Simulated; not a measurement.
# Cr3K3P6S21, r2SCAN: a self-consistent calculation at fixed positions

Program: an electronic-structure code (development build), plane waves with its own PAW datasets. The cell is a slab in vacuum. It was generated, and needn't be a real material.

## Input

Lengths are in Å, energies in eV and positions fractional. Keys for the starting density, mixing and convergence are left out.

```yaml
crystal:
  lattice:
    - [8.715327, 0.0, 0.0]
    - [1.439523, -6.244271, 0.0]
    - [0.0, 0.0, 29.11256595]
  atoms:
    - { symbol: Cr, position: [0.659345, 0.509528, 0.32018091] }
    - { symbol: Cr, position: [0.145011, 0.532078, 0.47327888] }
    - { symbol: Cr, position: [0.625876, 0.554705, 0.62713737] }
    - { symbol: K, position: [0.109432, 0.910855, 0.33333302] }
    - { symbol: K, position: [0.591551, 0.93688, 0.48791606] }
    - { symbol: K, position: [0.08164, 0.960651, 0.64318068] }
    - { symbol: P, position: [0.334511, 0.379242, 0.39230322] }
    - { symbol: P, position: [0.822042, 0.3957, 0.54440175] }
    - { symbol: P, position: [0.311141, 0.426684, 0.69966566] }
    - { symbol: P, position: [0.62044, 0.961185, 0.3537794] }
    - { symbol: P, position: [0.110162, 0.986294, 0.50668918] }
    - { symbol: P, position: [0.593074, 0.014277, 0.66312451] }
    - { symbol: S, position: [0.380794, 0.479212, 0.33237798] }
    - { symbol: S, position: [0.871436, 0.512429, 0.48808593] }
    - { symbol: S, position: [0.349979, 0.538718, 0.64030991] }
    - { symbol: S, position: [0.758035, 0.198174, 0.35928622] }
    - { symbol: S, position: [0.242336, 0.218311, 0.51274225] }
    - { symbol: S, position: [0.72689, 0.248077, 0.66747824] }
    - { symbol: S, position: [0.566621, 0.857626, 0.29341293] }
    - { symbol: S, position: [0.050076, 0.881604, 0.4461458] }
    - { symbol: S, position: [0.538655, 0.905573, 0.60200952] }
    - { symbol: S, position: [0.926718, 0.48765, 0.29197014] }
    - { symbol: S, position: [0.412775, 0.515066, 0.44578845] }
    - { symbol: S, position: [0.90268, 0.537303, 0.59948341] }
    - { symbol: S, position: [0.106653, 0.389694, 0.40062161] }
    - { symbol: S, position: [0.591728, 0.40725, 0.55518422] }
    - { symbol: S, position: [0.076103, 0.435084, 0.70802986] }
    - { symbol: S, position: [0.728091, 0.704028, 0.38257306] }
    - { symbol: S, position: [0.215102, 0.731559, 0.53651753] }
    - { symbol: S, position: [0.698038, 0.748683, 0.69072984] }
    - { symbol: S, position: [0.410944, 0.035503, 0.39237864] }
    - { symbol: S, position: [0.898988, 0.064523, 0.54780889] }
    - { symbol: S, position: [0.38504, 0.092718, 0.70141786] }
kpoints:
  mp_grid: { grid: [2, 3, 1], shift: [0.0, 0.0, 0.0] }
magnetization:
  spin_polarized: false
scf:
  occupations: { method: fermi_dirac }
  lower_state_search: "off"
hamiltonian:
  pseudopotentials: { kind: paw }
  xc: r2scan
efield:
  axis: 3
  dipole_correction: true
  amplitude: -0.093
basis:
  ecutwfc: 500
```

## Result

- Free energy: -38364.3985 eV per cell, -1162.5575 eV per atom (its zero depends on the PAW datasets)
- Energy extrapolated to zero smearing: -38364.0257 eV per cell
- Valence electrons: 225
- k-points at the start of the run: 4
- Spin: not polarised

Electrons near each atom are the smooth valence density's integral over a sphere (radii in Å: Cr 1.40, K 1.40, P 1.39, S 1.32). The spheres may overlap, only waves up to 11 Å⁻¹ are summed, and the values aren't ionic charges.

| Atom | Electrons |
|---|---|
| Cr 1 | 13.34 |
| Cr 2 | 13.56 |
| Cr 3 | 13.53 |
| K 4 | 7.79 |
| K 5 | 7.81 |
| K 6 | 7.81 |
| P 7 | 5.89 |
| P 8 | 5.91 |
| P 9 | 5.30 |
| P 10 | 5.80 |
| P 11 | 5.77 |
| P 12 | 5.76 |
| S 13 | 5.60 |
| S 14 | 5.66 |
| S 15 | 5.58 |
| S 16 | 5.41 |
| S 17 | 5.46 |
| S 18 | 5.45 |
| S 19 | 5.56 |
| S 20 | 5.54 |
| S 21 | 5.54 |
| S 22 | 5.05 |
| S 23 | 5.52 |
| S 24 | 5.42 |
| S 25 | 5.54 |
| S 26 | 5.52 |
| S 27 | 5.33 |
| S 28 | 5.66 |
| S 29 | 5.67 |
| S 30 | 5.60 |
| S 31 | 5.54 |
| S 32 | 5.55 |
| S 33 | 5.56 |

Long-wave Fourier components of the smooth valence density, as its integral over the cell times exp(-iG·r), in electrons:

| h k l | d, Å | Re | Im |
|---|---|---|---|
| 0 0 1 | 29.113 | -154 | -0.31 |
| 0 0 2 | 14.556 | 18.4 | 0.35 |
| 0 0 3 | 9.704 | 51.5 | 0.50 |
| 1 0 0 | 8.493 | -12.0 | 8.90 |
| 1 0 1 | 8.153 | 4.65 | -2.39 |
| 1 0 -1 | 8.153 | -0.22 | 1.24 |
| 1 0 2 | 7.335 | 27.2 | -12.6 |
| 1 0 -2 | 7.335 | 7.80 | -19.9 |
| 0 0 4 | 7.278 | -20.5 | -0.69 |
| 1 0 3 | 6.391 | -54.4 | 20.7 |
| 1 0 -3 | 6.391 | -2.50 | 29.9 |
| 0 1 0 | 6.244 | -31.0 | 9.14 |
| 0 1 1 | 6.105 | 24.9 | -3.11 |
| 0 1 -1 | 6.105 | 15.6 | -10.6 |

This state isn't known to be the ground state.
